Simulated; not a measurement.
# GaIP2O8, r2SCAN: a self-consistent calculation at fixed positions

Program: an electronic-structure code (development build), plane waves with its own PAW datasets. The cell is a known structure type with other elements put in, then strained and with its atoms displaced. It was generated, and needn't be a real material.

## Input

Lengths are in Å, energies in eV and positions fractional. Keys for the starting density, mixing and convergence are left out.

```yaml
crystal:
  lattice:
    - [4.093732, 2.349348, 0.111025]
    - [4.19545, -2.507158, 0.119166]
    - [0.334528, 0.001322, -7.446442]
  atoms:
    - { symbol: Ga, position: [0.985695, 0.000602, 0.00512] }
    - { symbol: I, position: [0.01029, 0.018686, 0.494045] }
    - { symbol: P, position: [0.364649, 0.339716, 0.786686] }
    - { symbol: P, position: [0.657715, 0.619923, 0.207623] }
    - { symbol: O, position: [0.2221, 0.208027, 0.964773] }
    - { symbol: O, position: [0.787444, 0.788509, 0.032274] }
    - { symbol: O, position: [0.28135, 0.341774, 0.608915] }
    - { symbol: O, position: [0.694372, 0.664131, 0.418137] }
    - { symbol: O, position: [0.713488, 0.262609, 0.77088] }
    - { symbol: O, position: [0.763518, 0.267383, 0.193058] }
    - { symbol: O, position: [0.2429, 0.792766, 0.175814] }
    - { symbol: O, position: [0.245305, 0.701061, 0.826474] }
kpoints:
  mp_grid: { grid: [5, 4, 3], shift: [0.0, 0.5, 0.5] }
magnetization:
  spin_polarized: false
scf:
  occupations: { method: fermi_dirac }
  lower_state_search: "off"
hamiltonian:
  pseudopotentials: { kind: paw }
  xc: r2scan
basis:
  ecutwfc: 500
```

## Result

- Free energy: -17377.4759 eV per cell, -1448.1230 eV per atom (its zero depends on the PAW datasets)
- Energy extrapolated to zero smearing: -17377.3674 eV per cell
- Valence electrons: 88
- k-points at the start of the run: 30
- Spin: not polarised

Electrons near each atom are the smooth valence density's integral over a sphere (radii in Å: Ga 1.40, I 1.40, P 1.39, O 0.95). The spheres may overlap, only waves up to 11 Å⁻¹ are summed, and the values aren't ionic charges.

| Atom | Electrons |
|---|---|
| Ga 1 | 14.37 |
| I 2 | 14.58 |
| P 3 | 9.71 |
| P 4 | 7.52 |
| O 5 | 5.75 |
| O 6 | 5.79 |
| O 7 | 6.02 |
| O 8 | 5.69 |
| O 9 | 5.90 |
| O 10 | 5.95 |
| O 11 | 5.85 |
| O 12 | 5.86 |

Long-wave Fourier components of the smooth valence density, as its integral over the cell times exp(-iG·r), in electrons:

| h k l | d, Å | Re | Im |
|---|---|---|---|
| 0 0 1 | 7.453 | 8.54 | 0.33 |
| 0 1 0 | 4.263 | 15.3 | -2.16 |
| 1 1 0 | 4.143 | 24.9 | -1.22 |
| 1 0 0 | 4.117 | 18.3 | -0.27 |
| 0 0 2 | 3.726 | 15.9 | -2.29 |
| 0 1 1 | 3.712 | 14.4 | -0.36 |
| 0 1 -1 | 3.689 | -6.00 | 6.12 |
| 1 1 1 | 3.648 | -9.54 | 1.96 |
| 1 0 1 | 3.619 | 12.6 | -3.16 |
| 1 1 -1 | 3.595 | 12.8 | 5.27 |
| 1 0 -1 | 3.589 | -8.19 | 1.59 |
| 0 1 2 | 2.816 | 16.6 | 1.95 |
| 0 1 -2 | 2.795 | 24.6 | 3.84 |
| 1 1 2 | 2.795 | 1.04 | -3.18 |

This state isn't known to be the ground state.
